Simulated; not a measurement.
# Se4Cu2Al2, r2SCAN: a self-consistent calculation at fixed positions

Program: an electronic-structure code (development build), plane waves with its own PAW datasets. The cell is a slab in vacuum. It was generated, and needn't be a real material.

## Input

Lengths are in Å, energies in eV and positions fractional. Keys for the starting density, mixing and convergence are left out.

```yaml
crystal:
  lattice:
    - [5.764253, 0.0, 0.0]
    - [-0.003055, 5.769469, 0.0]
    - [0.0, 0.0, 12.732957]
  atoms:
    - { symbol: Se, position: [0.570042, 0.56681, 0.167103] }
    - { symbol: Se, position: [0.057309, 0.561104, 0.387123] }
    - { symbol: Se, position: [0.069974, 0.053846, 0.166546] }
    - { symbol: Se, position: [0.565852, 0.056198, 0.383377] }
    - { symbol: Cu, position: [0.304838, 0.307869, 0.271508] }
    - { symbol: Cu, position: [0.80745, 0.317168, 0.054453] }
    - { symbol: Al, position: [0.814788, 0.818696, 0.275458] }
    - { symbol: Al, position: [0.310777, 0.805496, 0.052506] }
kpoints:
  mp_grid: { grid: [3, 3, 1], shift: [0.5, 0.0, 0.0] }
magnetization:
  spin_polarized: false
scf:
  occupations: { method: fermi_dirac, width: 0.0554 }
  lower_state_search: "off"
hamiltonian:
  pseudopotentials: { kind: paw }
  xc: r2scan
basis:
  ecutwfc: 500
```

## Result

- Free energy: -36255.0880 eV per cell, -4531.8860 eV per atom (its zero depends on the PAW datasets)
- Energy extrapolated to zero smearing: -36255.0524 eV per cell
- Valence electrons: 108
- k-points at the start of the run: 5
- Spin: not polarised

Electrons near each atom are the smooth valence density's integral over a sphere (radii in Å: Se 1.40, Cu 1.40, Al 1.40). The spheres may overlap, only waves up to 11 Å⁻¹ are summed, and the values aren't ionic charges.

| Atom | Electrons |
|---|---|
| Se 1 | 15.11 |
| Se 2 | 14.83 |
| Se 3 | 15.14 |
| Se 4 | 14.86 |
| Cu 5 | 18.38 |
| Cu 6 | 18.10 |
| Al 7 | 2.08 |
| Al 8 | 1.75 |

Long-wave Fourier components of the smooth valence density, as its integral over the cell times exp(-iG·r), in electrons:

| h k l | d, Å | Re | Im |
|---|---|---|---|
| 0 0 1 | 12.733 | 9.06 | -76.0 |
| 0 0 2 | 6.367 | -14.5 | -3.36 |
| 0 1 0 | 5.769 | -11.4 | -27.3 |
| 1 0 0 | 5.764 | 0.58 | 0.56 |
| 0 1 1 | 5.255 | -23.2 | -4.27 |
| 0 1 -1 | 5.255 | 13.2 | -18.1 |
| 1 0 1 | 5.251 | -3.60 | 18.5 |
| 1 0 -1 | 5.251 | 14.5 | 11.8 |
| 0 1 2 | 4.275 | -5.03 | 5.38 |
| 0 1 -2 | 4.275 | 4.27 | 0.42 |
| 1 0 2 | 4.273 | 22.0 | 20.1 |
| 1 0 -2 | 4.273 | -2.53 | 29.4 |
| 0 0 3 | 4.244 | 4.64 | -20.4 |
| 1 -1 0 | 4.079 | -0.05 | -1.70 |

This state isn't known to be the ground state.
